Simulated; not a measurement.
# Pd3Gd3Cd3, r2SCAN: a self-consistent calculation at fixed positions

Program: an electronic-structure code (development build), plane waves with its own PAW datasets. The cell is a known structure type with other elements put in, then strained and with its atoms displaced. It was generated, and needn't be a real material.

## Input

Lengths are in Å, energies in eV and positions fractional. Keys for the starting density, mixing and convergence are left out.

```yaml
crystal:
  lattice:
    - [8.010024, 0.007435, -0.033364]
    - [-3.998573, 6.922656, -0.019141]
    - [-0.017974, -0.022285, 4.311519]
  atoms:
    - { symbol: Pd, position: [0.330643, 0.66978, 0.479338], spin: 1.0 }
    - { symbol: Pd, position: [0.664109, 0.320061, 0.52469], spin: 1.0 }
    - { symbol: Gd, position: [0.404602, 0.981721, 0.976608], spin: 7.0 }
    - { symbol: Gd, position: [0.594913, 0.600195, 0.000308], spin: 7.0 }
    - { symbol: Gd, position: [0.99158, 0.396219, 0.983952], spin: 7.0 }
    - { symbol: Pd, position: [0.975216, 0.996023, 0.000493], spin: 1.0 }
    - { symbol: Cd, position: [0.763298, 0.015921, 0.532025] }
    - { symbol: Cd, position: [0.231903, 0.236574, 0.480332] }
    - { symbol: Cd, position: [0.995378, 0.765447, 0.479277] }
kpoints:
  mp_grid: { grid: [3, 3, 4], shift: [0.0, 0.5, 0.0] }
magnetization:
  spin_polarized: true
scf:
  occupations: { method: fermi_dirac }
hamiltonian:
  pseudopotentials: { kind: paw }
  xc: r2scan
basis:
  ecutwfc: 500
```

## Result

- Free energy: -73804.9906 eV per cell, -8200.5545 eV per atom (its zero depends on the PAW datasets)
- Energy extrapolated to zero smearing: -73804.8992 eV per cell
- Valence electrons: 168
- k-points at the start of the run: 19
- Spin: collinear
- Total spin moment of the cell: about 22.5 μB

Electrons near each atom are the smooth valence density's integral over a sphere (radii in Å: Pd 1.40, Gd 1.40, Cd 1.40). The spheres may overlap, only waves up to 11 Å⁻¹ are summed, and the values aren't ionic charges. The spin moments are the program's own, from other spheres that don't overlap.

| Atom | Electrons | Spin moment, μB |
|---|---|---|
| Pd 1 | 17.18 | -0.04 |
| Pd 2 | 17.17 | -0.05 |
| Gd 3 | 15.49 | 7.16 |
| Gd 4 | 15.48 | 7.16 |
| Gd 5 | 15.50 | 7.15 |
| Pd 6 | 17.27 | -0.01 |
| Cd 7 | 18.77 | 0.00 |
| Cd 8 | 18.68 | 0.00 |
| Cd 9 | 18.69 | 0.00 |

Long-wave Fourier components of the smooth valence density, as its integral over the cell times exp(-iG·r), in electrons:

| h k l | d, Å | Re | Im |
|---|---|---|---|
| 1 0 0 | 6.939 | 11.5 | 3.69 |
| 1 -1 0 | 6.929 | 7.54 | 5.20 |
| 0 1 0 | 6.926 | 13.5 | -0.40 |
| 0 0 1 | 4.311 | -23.1 | 2.72 |
| 2 -1 0 | 4.005 | 14.9 | -1.69 |
| 1 1 0 | 4.003 | 15.4 | 3.68 |
| 1 -2 0 | 3.997 | 7.69 | 3.78 |
| 1 0 -1 | 3.683 | 8.04 | 5.18 |
| 0 1 -1 | 3.677 | -3.74 | -0.01 |
| 1 -1 -1 | 3.664 | 4.34 | 7.76 |
| 1 -1 1 | 3.657 | 1.19 | -2.30 |
| 0 1 1 | 3.643 | 4.99 | 6.72 |
| 1 0 1 | 3.642 | -6.37 | 0.31 |
| 2 0 0 | 3.470 | 5.09 | 4.82 |

This state isn't known to be the ground state.
